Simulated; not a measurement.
# Ca2C2O6, a composed functional: a self-consistent calculation at fixed positions

Program: an electronic-structure code (development build), plane waves with its own PAW datasets. The cell matches entry 4502443 of the Crystallography Open Database, at 0.965 times its volume per atom.

## Input

Lengths are in Å, energies in eV and positions fractional. Keys for the starting density, mixing and convergence are left out.

```yaml
crystal:
  lattice:
    - [2.45846332, 1.41939625, 5.59704865]
    - [-2.45846332, 1.41939625, 5.59704865]
    - [0.0, -2.8387925, 5.59704865]
  atoms:
    - { symbol: Ca, position: [0.0, 0.0, 0.0] }
    - { symbol: Ca, position: [0.5, 0.5, 0.5] }
    - { symbol: C, position: [0.25, 0.25, 0.25] }
    - { symbol: C, position: [0.75, 0.75, 0.75] }
    - { symbol: O, position: [0.5079, 0.9921, 0.25] }
    - { symbol: O, position: [0.25, 0.5079, 0.9921] }
    - { symbol: O, position: [0.9921, 0.25, 0.5079] }
    - { symbol: O, position: [0.4921, 0.0079, 0.75] }
    - { symbol: O, position: [0.75, 0.4921, 0.0079] }
    - { symbol: O, position: [0.0079, 0.75, 0.4921] }
kpoints:
  mp_grid: { grid: [4, 4, 4], shift: [0.5, 0.5, 0.5] }
magnetization:
  spin_polarized: false
scf:
  occupations: { method: methfessel_paxton, width: 0.0159 }
  lower_state_search: "off"
hamiltonian:
  pseudopotentials: { kind: paw }
  xc:
    exchange: { pbe: { weight: 1.0, kappa: 1.25, mu: 0.1199 } }
    correlation: pbe
basis:
  ecutwfc: 420
```

## Result

- Free energy: -7438.7063 eV per cell, -743.8706 eV per atom (its zero depends on the PAW datasets)
- Energy extrapolated to zero smearing: -7438.7063 eV per cell
- Valence electrons: 64
- k-points at the start of the run: 10
- Spin: not polarised

Electrons near each atom are the smooth valence density's integral over a sphere (radii in Å: Ca 1.40, C 1.06, O 0.95). The spheres may overlap, only waves up to 11 Å⁻¹ are summed, and the values aren't ionic charges.

| Atom | Electrons |
|---|---|
| Ca 1 | 8.62 |
| Ca 2 | 8.62 |
| C 3 | 6.21 |
| C 4 | 6.21 |
| O 5 | 6.01 |
| O 6 | 6.01 |
| O 7 | 6.01 |
| O 8 | 6.01 |
| O 9 | 6.01 |
| O 10 | 6.01 |

Long-wave Fourier components of the smooth valence density, as its integral over the cell times exp(-iG·r), in electrons:

| h k l | d, Å | Re | Im |
|---|---|---|---|
| 0 1 1 | 3.798 | -0.69 | 0.00 |
| 1 0 1 | 3.798 | -0.69 | 0.00 |
| 1 1 0 | 3.798 | -0.69 | 0.00 |
| 1 1 2 | 2.989 | 23.3 | 0.00 |
| 1 2 1 | 2.989 | 23.3 | 0.00 |
| 2 1 1 | 2.989 | 23.3 | 0.00 |
| 2 2 2 | 2.799 | -19.0 | 0.00 |
| 0 1 -1 | 2.458 | 3.94 | 0.00 |
| 1 0 -1 | 2.458 | 3.94 | 0.00 |
| 1 -1 0 | 2.458 | 3.94 | 0.00 |
| 0 1 2 | 2.251 | -14.8 | 0.00 |
| 1 0 2 | 2.251 | 14.8 | 0.00 |
| 0 2 1 | 2.251 | 14.8 | 0.00 |
| 1 2 0 | 2.251 | -14.8 | 0.00 |

This state isn't known to be the ground state.
